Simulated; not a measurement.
# Mg4Se3, RPBE: a self-consistent calculation at fixed positions

Program: an electronic-structure code (development build), plane waves with its own PAW datasets. The cell is a crystal's, with a point defect. It was generated, and needn't be a real material.

## Input

Lengths are in Å, energies in eV and positions fractional. Keys for the starting density, mixing and convergence are left out.

```yaml
crystal:
  lattice:
    - [-2.692059, 5.399885, 2.706367]
    - [2.692159, -2.691324, 5.395597]
    - [2.642185, 2.668275, 0.013462]
  atoms:
    - { symbol: Mg, position: [0.01666, 0.004852, 0.014345] }
    - { symbol: Mg, position: [0.015431, 0.539413, 0.485856] }
    - { symbol: Mg, position: [0.514484, 0.723898, 0.707284] }
    - { symbol: Mg, position: [0.489765, 0.238434, 0.265863] }
    - { symbol: Se, position: [0.238658, 0.330717, 0.869473] }
    - { symbol: Se, position: [0.26263, 0.844599, 0.387591] }
    - { symbol: Se, position: [0.748688, 0.641001, 0.091806] }
kpoints:
  mp_grid: { grid: [3, 3, 5], shift: [0.5, 0.5, 0.5] }
magnetization:
  spin_polarized: false
scf:
  occupations: { method: fermi_dirac }
  lower_state_search: "off"
hamiltonian:
  pseudopotentials: { kind: paw }
  xc: rpbe
basis:
  ecutwfc: 420
```

## Result

- Free energy: -24136.7026 eV per cell, -3448.1004 eV per atom (its zero depends on the PAW datasets)
- Energy extrapolated to zero smearing: -24136.6937 eV per cell
- Valence electrons: 88
- k-points at the start of the run: 23
- Spin: not polarised

Electrons near each atom are the smooth valence density's integral over a sphere (radii in Å: Mg 1.40, Se 1.40). The spheres may overlap, only waves up to 11 Å⁻¹ are summed, and the values aren't ionic charges.

| Atom | Electrons |
|---|---|
| Mg 1 | 8.96 |
| Mg 2 | 9.03 |
| Mg 3 | 9.04 |
| Mg 4 | 8.87 |
| Se 5 | 15.27 |
| Se 6 | 15.30 |
| Se 7 | 15.27 |

Long-wave Fourier components of the smooth valence density, as its integral over the cell times exp(-iG·r), in electrons:

| h k l | d, Å | Re | Im |
|---|---|---|---|
| 0 1 0 | 6.505 | -8.63 | 12.4 |
| 1 0 0 | 6.224 | -0.28 | -15.9 |
| 1 -1 0 | 4.942 | 12.3 | -9.93 |
| 1 1 0 | 4.154 | -11.6 | -9.21 |
| 1 0 1 | 3.607 | 10.3 | 11.1 |
| 0 0 1 | 3.583 | 6.37 | -7.16 |
| 0 2 0 | 3.252 | -13.2 | 1.71 |
| 1 -1 1 | 3.220 | 9.27 | 12.3 |
| 0 1 1 | 3.209 | 4.12 | -15.7 |
| 2 0 0 | 3.112 | -5.41 | -3.30 |
| 1 -2 0 | 3.111 | -3.62 | 6.93 |
| 1 1 1 | 3.092 | -4.97 | -6.67 |
| 0 1 -1 | 3.072 | -4.25 | -3.76 |
| 2 -1 0 | 3.017 | 5.77 | 8.48 |

This state isn't known to be the ground state.
